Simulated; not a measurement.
# LiPb, a composed functional: a self-consistent calculation at fixed positions

Program: an electronic-structure code (development build), plane waves with its own PAW datasets. The cell is a known structure type with other elements put in, then strained and with its atoms displaced. It was generated, and needn't be a real material.

## Input

Lengths are in Å, energies in eV and positions fractional. Keys for the starting density, mixing and convergence are left out.

```yaml
crystal:
  lattice:
    - [3.424814, -0.020665, 0.001064]
    - [-0.020665, 3.429321, -0.000226]
    - [0.001064, -0.000226, 3.394775]
  atoms:
    - { symbol: Li, position: [0.003689, 0.993746, 0.98318] }
    - { symbol: Pb, position: [0.510873, 0.517559, 0.504422] }
kpoints:
  mp_grid: { grid: [5, 5, 5], shift: [0.0, 0.5, 0.0] }
magnetization:
  spin_polarized: false
scf:
  occupations: { method: cold, width: 0.1013 }
  lower_state_search: "off"
hamiltonian:
  pseudopotentials: { kind: paw }
  xc: { exchange: r2scan, correlation: pbesol }
basis:
  ecutwfc: 500
```

## Result

- Free energy: -12141.4782 eV per cell, -6070.7391 eV per atom (its zero depends on the PAW datasets)
- Energy extrapolated to zero smearing: -12141.4773 eV per cell
- Valence electrons: 17
- k-points at the start of the run: 63
- Spin: not polarised

Electrons near each atom are the smooth valence density's integral over a sphere (radii in Å: Li 1.40, Pb 1.40). The spheres may overlap, only waves up to 11 Å⁻¹ are summed, and the values aren't ionic charges.

| Atom | Electrons |
|---|---|
| Li 1 | 2.71 |
| Pb 2 | 12.11 |

Long-wave Fourier components of the smooth valence density, as its integral over the cell times exp(-iG·r), in electrons:

| h k l | d, Å | Re | Im |
|---|---|---|---|
| 0 1 0 | 3.429 | -6.49 | 1.02 |
| 1 0 0 | 3.425 | -6.55 | 0.54 |
| 0 0 1 | 3.395 | -6.53 | 0.45 |
| 1 -1 0 | 2.438 | 7.43 | 0.14 |
| 0 1 -1 | 2.413 | 7.31 | -0.58 |
| 0 1 1 | 2.412 | 7.26 | -0.55 |
| 1 0 1 | 2.412 | 7.29 | -0.41 |
| 1 0 -1 | 2.410 | 7.29 | -0.44 |
| 1 1 0 | 2.409 | 7.22 | -0.98 |
| 1 -1 1 | 1.981 | -2.68 | 0.01 |
| 1 -1 -1 | 1.980 | -2.69 | -0.54 |
| 1 1 1 | 1.965 | -2.55 | 1.02 |
| 1 1 -1 | 1.964 | -2.58 | 0.48 |
| 0 2 0 | 1.715 | 4.45 | -0.59 |

This state isn't known to be the ground state.
